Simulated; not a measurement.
# F2Se5SGe3, PBE: a self-consistent calculation at fixed positions

Program: an electronic-structure code (development build), plane waves with its own PAW datasets. The cell is a crystal's, with a point defect. It was generated, and needn't be a real material.

## Input

Lengths are in Å, energies in eV and positions fractional. Keys for the starting density, mixing and convergence are left out.

```yaml
crystal:
  lattice:
    - [1.911347, 3.314569, 0.004109]
    - [-1.922258, 3.320869, 0.001738]
    - [0.015087, -2.195509, 18.51938]
  atoms:
    - { symbol: F, position: [0.013114, 0.971618, 0.997954] }
    - { symbol: Se, position: [0.073134, 0.078754, 0.251092] }
    - { symbol: Se, position: [0.383451, 0.401447, 0.080505] }
    - { symbol: Se, position: [0.592775, 0.714963, 0.899575] }
    - { symbol: F, position: [0.305369, 0.239461, 0.835386] }
    - { symbol: Se, position: [0.818991, 0.946765, 0.723696] }
    - { symbol: S, position: [0.82896, 0.801148, 0.42028] }
    - { symbol: Ge, position: [0.617049, 0.739476, 0.177253] }
    - { symbol: Ge, position: [0.369111, 0.499351, 0.345977] }
    - { symbol: Se, position: [0.202418, 0.131103, 0.563372] }
    - { symbol: Ge, position: [0.622945, 0.477825, 0.643656] }
kpoints:
  mp_grid: { grid: [5, 5, 1], shift: [0.0, 0.0, 0.0] }
magnetization:
  spin_polarized: false
scf:
  occupations: { method: fermi_dirac }
  lower_state_search: "off"
hamiltonian:
  pseudopotentials: { kind: paw }
  xc: pbe
basis:
  ecutwfc: 420
```

## Result

- Free energy: -42744.0278 eV per cell, -3885.8207 eV per atom (its zero depends on the PAW datasets)
- Energy extrapolated to zero smearing: -42743.8823 eV per cell
- Valence electrons: 142
- k-points at the start of the run: 13
- Spin: not polarised

Electrons near each atom are the smooth valence density's integral over a sphere (radii in Å: F 0.96, Se 1.40, S 1.32, Ge 1.40). The spheres may overlap, only waves up to 11 Å⁻¹ are summed, and the values aren't ionic charges.

| Atom | Electrons |
|---|---|
| F 1 | 6.53 |
| Se 2 | 15.10 |
| Se 3 | 14.69 |
| Se 4 | 14.34 |
| F 5 | 6.54 |
| Se 6 | 14.90 |
| S 7 | 5.15 |
| Ge 8 | 12.86 |
| Ge 9 | 12.71 |
| Se 10 | 14.88 |
| Ge 11 | 12.84 |

Long-wave Fourier components of the smooth valence density, as its integral over the cell times exp(-iG·r), in electrons:

| h k l | d, Å | Re | Im |
|---|---|---|---|
| 0 0 1 | 18.521 | 4.38 | -2.08 |
| 0 0 2 | 9.261 | -15.6 | -14.3 |
| 0 0 3 | 6.174 | 8.99 | 14.6 |
| 0 0 4 | 4.630 | -13.8 | -2.27 |
| 0 0 5 | 3.704 | -6.19 | 0.22 |
| 0 1 0 | 3.318 | 3.29 | 1.14 |
| 1 1 -1 | 3.312 | -1.16 | 12.6 |
| 1 0 0 | 3.309 | -15.8 | -3.85 |
| 0 1 -1 | 3.301 | -3.26 | 3.61 |
| 1 1 0 | 3.295 | 7.40 | -9.36 |
| 1 0 -1 | 3.291 | 7.54 | 5.30 |
| 0 1 1 | 3.233 | -1.91 | 18.9 |
| 1 1 -2 | 3.226 | 1.00 | 3.73 |
| 1 0 1 | 3.226 | -28.3 | 2.84 |

This state isn't known to be the ground state.
